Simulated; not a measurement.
# Ag2Be4, PBEsol: a self-consistent calculation at fixed positions

Program: an electronic-structure code (development build), plane waves with its own PAW datasets. The cell is strained, with displaced atoms. It was generated, and needn't be a real material.

## Input

Lengths are in Å, energies in eV and positions fractional. Keys for the starting density, mixing and convergence are left out.

```yaml
crystal:
  lattice:
    - [0.022841, 3.035601, 3.135453]
    - [3.138863, -0.119132, 3.277427]
    - [3.099823, 3.138534, -0.080092]
  atoms:
    - { symbol: Ag, position: [0.996367, 0.995109, 0.071928] }
    - { symbol: Ag, position: [0.247253, 0.243429, 0.235589] }
    - { symbol: Be, position: [0.625311, 0.592987, 0.61149] }
    - { symbol: Be, position: [0.139234, 0.60452, 0.646065] }
    - { symbol: Be, position: [0.579948, 0.680252, 0.092834] }
    - { symbol: Be, position: [0.643037, 0.110056, 0.646744] }
kpoints:
  mp_grid: { grid: [5, 5, 5], shift: [0.5, 0.0, 0.0] }
magnetization:
  spin_polarized: false
scf:
  occupations: { method: gaussian, width: 0.1103 }
  lower_state_search: "off"
hamiltonian:
  pseudopotentials: { kind: paw }
  xc: pbesol
basis:
  ecutwfc: 420
```

## Result

- Free energy: -15404.7779 eV per cell, -2567.4630 eV per atom (its zero depends on the PAW datasets)
- Energy extrapolated to zero smearing: -15404.7747 eV per cell
- Valence electrons: 46
- k-points at the start of the run: 63
- Spin: not polarised

Electrons near each atom are the smooth valence density's integral over a sphere (radii in Å: Ag 1.40, Be 1.31). The spheres may overlap, only waves up to 11 Å⁻¹ are summed, and the values aren't ionic charges.

| Atom | Electrons |
|---|---|
| Ag 1 | 18.50 |
| Ag 2 | 18.48 |
| Be 3 | 2.17 |
| Be 4 | 2.21 |
| Be 5 | 2.31 |
| Be 6 | 2.25 |

Long-wave Fourier components of the smooth valence density, as its integral over the cell times exp(-iG·r), in electrons:

| h k l | d, Å | Re | Im |
|---|---|---|---|
| 0 1 0 | 3.767 | 13.8 | -12.6 |
| 0 0 1 | 3.706 | 13.1 | -19.0 |
| 1 1 1 | 3.587 | 9.35 | 7.45 |
| 1 0 0 | 3.554 | 12.9 | -12.7 |
| 1 1 0 | 3.240 | 0.10 | -0.05 |
| 1 0 1 | 3.141 | -1.41 | -6.92 |
| 0 1 1 | 3.107 | -0.68 | -6.97 |
| 0 1 -1 | 2.338 | 19.0 | 4.36 |
| 1 2 1 | 2.265 | 18.7 | -1.80 |
| 1 0 -1 | 2.221 | 17.9 | 3.64 |
| 1 -1 0 | 2.214 | 18.9 | -0.16 |
| 1 1 2 | 2.204 | 15.4 | -5.06 |
| 2 1 1 | 2.181 | 17.9 | -1.88 |
| 1 2 0 | 1.991 | 7.38 | 8.86 |

This state isn't known to be the ground state.
